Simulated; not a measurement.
# Ba8Sb8Zn4P, r2SCAN: a self-consistent calculation at fixed positions

Program: an electronic-structure code (development build), plane waves with its own PAW datasets. The cell is a crystal's, with a point defect. It was generated, and needn't be a real material.

## Input

Lengths are in Å, energies in eV and positions fractional. Keys for the starting density, mixing and convergence are left out.

```yaml
crystal:
  lattice:
    - [-0.021531, 7.123555, 6.994654]
    - [7.232455, -3.563565, 3.477313]
    - [7.064113, 3.377002, -3.328249]
  atoms:
    - { symbol: Ba, position: [0.139071, 0.224848, 0.477296] }
    - { symbol: Ba, position: [0.648411, 0.71887, 0.00547] }
    - { symbol: Ba, position: [0.367915, 0.253796, 0.982769] }
    - { symbol: Ba, position: [0.861185, 0.79228, 0.478344] }
    - { symbol: Ba, position: [0.107539, 0.742252, 0.958468] }
    - { symbol: Ba, position: [0.59998, 0.281475, 0.458512] }
    - { symbol: Ba, position: [0.395914, 0.713968, 0.525458] }
    - { symbol: Ba, position: [0.903795, 0.262216, 0.035203] }
    - { symbol: Sb, position: [0.137703, 0.9393, 0.260734] }
    - { symbol: Sb, position: [0.657743, 0.45642, 0.750202] }
    - { symbol: Sb, position: [0.378449, 0.54581, 0.221754] }
    - { symbol: Sb, position: [0.849442, 0.037817, 0.725537] }
    - { symbol: Sb, position: [0.091795, 0.505369, 0.704045] }
    - { symbol: Sb, position: [0.589364, 0.005594, 0.198045] }
    - { symbol: Sb, position: [0.393559, 0.981057, 0.746624] }
    - { symbol: Sb, position: [0.868982, 0.488636, 0.289588] }
    - { symbol: Zn, position: [0.104019, 0.605694, 0.368205] }
    - { symbol: Zn, position: [0.623208, 0.115611, 0.885602] }
    - { symbol: Zn, position: [0.374816, 0.83605, 0.140444] }
    - { symbol: Zn, position: [0.866506, 0.366792, 0.644297] }
    - { symbol: P, position: [0.860801, 0.613511, 0.820727] }
kpoints:
  mp_grid: { grid: [2, 3, 3], shift: [0.5, 0.5, 0.5] }
magnetization:
  spin_polarized: false
scf:
  occupations: { method: fermi_dirac, width: 0.0582 }
  lower_state_search: "off"
hamiltonian:
  pseudopotentials: { kind: paw }
  xc: r2scan
basis:
  ecutwfc: 500
```

## Result

- Free energy: -113787.8632 eV per cell, -5418.4697 eV per atom (its zero depends on the PAW datasets)
- Energy extrapolated to zero smearing: -113787.8223 eV per cell
- Valence electrons: 253
- k-points at the start of the run: 9
- Spin: not polarised

Electrons near each atom are the smooth valence density's integral over a sphere (radii in Å: Ba 1.40, Sb 1.40, Zn 1.40, P 1.39). The spheres may overlap, only waves up to 11 Å⁻¹ are summed, and the values aren't ionic charges.

| Atom | Electrons |
|---|---|
| Ba 1 | 7.35 |
| Ba 2 | 7.42 |
| Ba 3 | 7.38 |
| Ba 4 | 7.45 |
| Ba 5 | 7.37 |
| Ba 6 | 7.39 |
| Ba 7 | 7.38 |
| Ba 8 | 7.40 |
| Sb 9 | 13.22 |
| Sb 10 | 13.29 |
| Sb 11 | 13.33 |
| Sb 12 | 13.18 |
| Sb 13 | 13.25 |
| Sb 14 | 13.30 |
| Sb 15 | 13.16 |
| Sb 16 | 13.26 |
| Zn 17 | 11.26 |
| Zn 18 | 11.31 |
| Zn 19 | 11.39 |
| Zn 20 | 11.42 |
| P 21 | 4.57 |

Long-wave Fourier components of the smooth valence density, as its integral over the cell times exp(-iG·r), in electrons:

| h k l | d, Å | Re | Im |
|---|---|---|---|
| 1 0 0 | 9.982 | 1.45 | 9.15 |
| 0 1 0 | 8.164 | -8.52 | 6.12 |
| 0 0 1 | 7.910 | -0.80 | 1.64 |
| 0 1 1 | 7.145 | 49.9 | 2.44 |
| 1 -1 0 | 6.375 | -57.5 | -5.80 |
| 1 1 0 | 6.265 | 0.15 | -5.44 |
| 1 0 1 | 6.240 | -57.4 | 6.51 |
| 1 0 -1 | 6.160 | 1.96 | -3.38 |
| 1 -1 -1 | 5.820 | -5.27 | 6.14 |
| 1 1 1 | 5.800 | -2.91 | -4.87 |
| 2 0 0 | 4.991 | 5.81 | 6.55 |
| 0 1 -1 | 4.857 | -5.21 | 2.40 |
| 1 -1 1 | 4.400 | 0.55 | -1.84 |
| 1 1 -1 | 4.336 | -0.68 | 8.31 |

This state isn't known to be the ground state.
